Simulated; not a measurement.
# Hg4Au2P4, r2SCAN: a self-consistent calculation at fixed positions

Program: an electronic-structure code (development build), plane waves with its own PAW datasets. The cell is a known structure type with other elements put in, then strained and with its atoms displaced. It was generated, and needn't be a real material.

## Input

Lengths are in Å, energies in eV and positions fractional. Keys for the starting density, mixing and convergence are left out.

```yaml
crystal:
  lattice:
    - [6.026195, 0.083187, 0.019928]
    - [2.924814, -6.380622, -0.192754]
    - [-0.017492, -0.167664, -5.410786]
  atoms:
    - { symbol: Hg, position: [0.790481, 0.401063, 0.772468] }
    - { symbol: Hg, position: [0.201178, 0.572403, 0.258631] }
    - { symbol: Hg, position: [0.411346, 0.167721, 0.749334] }
    - { symbol: Hg, position: [0.582666, 0.856191, 0.241306] }
    - { symbol: Au, position: [0.971329, 0.010646, 0.995125] }
    - { symbol: Au, position: [0.991399, 0.977767, 0.509344] }
    - { symbol: P, position: [0.281784, 0.782427, 0.751297] }
    - { symbol: P, position: [0.698065, 0.218024, 0.276213] }
    - { symbol: P, position: [0.06657, 0.195087, 0.259759] }
    - { symbol: P, position: [0.933465, 0.795665, 0.730003] }
kpoints:
  mp_grid: { grid: [3, 3, 4], shift: [0.0, 0.5, 0.0] }
magnetization:
  spin_polarized: false
scf:
  occupations: { method: fermi_dirac }
  lower_state_search: "off"
hamiltonian:
  pseudopotentials: { kind: paw }
  xc: r2scan
basis:
  ecutwfc: 500
```

## Result

- Free energy: -84664.0522 eV per cell, -8466.4052 eV per atom (its zero depends on the PAW datasets)
- Energy extrapolated to zero smearing: -84664.0092 eV per cell
- Valence electrons: 138
- k-points at the start of the run: 19
- Spin: not polarised

Electrons near each atom are the smooth valence density's integral over a sphere (radii in Å: Hg 1.40, Au 1.40, P 1.39). The spheres may overlap, only waves up to 11 Å⁻¹ are summed, and the values aren't ionic charges.

| Atom | Electrons |
|---|---|
| Hg 1 | 18.57 |
| Hg 2 | 18.54 |
| Hg 3 | 18.55 |
| Hg 4 | 18.56 |
| Au 5 | 18.62 |
| Au 6 | 19.35 |
| P 7 | 5.25 |
| P 8 | 5.04 |
| P 9 | 5.28 |
| P 10 | 6.68 |

Long-wave Fourier components of the smooth valence density, as its integral over the cell times exp(-iG·r), in electrons:

| h k l | d, Å | Re | Im |
|---|---|---|---|
| 0 1 0 | 6.411 | 26.9 | -2.73 |
| 1 0 0 | 5.511 | 16.9 | 3.33 |
| 0 0 1 | 5.403 | 1.16 | 1.37 |
| 1 1 0 | 5.396 | 15.3 | 7.96 |
| 0 1 1 | 4.264 | 29.5 | -2.95 |
| 0 1 -1 | 4.010 | -30.2 | -4.18 |
| 1 0 -1 | 3.920 | 9.50 | 3.43 |
| 1 1 1 | 3.860 | 12.4 | 0.49 |
| 1 0 1 | 3.798 | -11.1 | 5.45 |
| 1 1 -1 | 3.777 | -12.6 | -9.49 |
| 1 -1 0 | 3.532 | 2.39 | 2.72 |
| 1 2 0 | 3.442 | 0.02 | 1.53 |
| 0 2 0 | 3.205 | 19.6 | 5.16 |
| 1 -1 -1 | 3.033 | -46.0 | 0.73 |

This state isn't known to be the ground state.
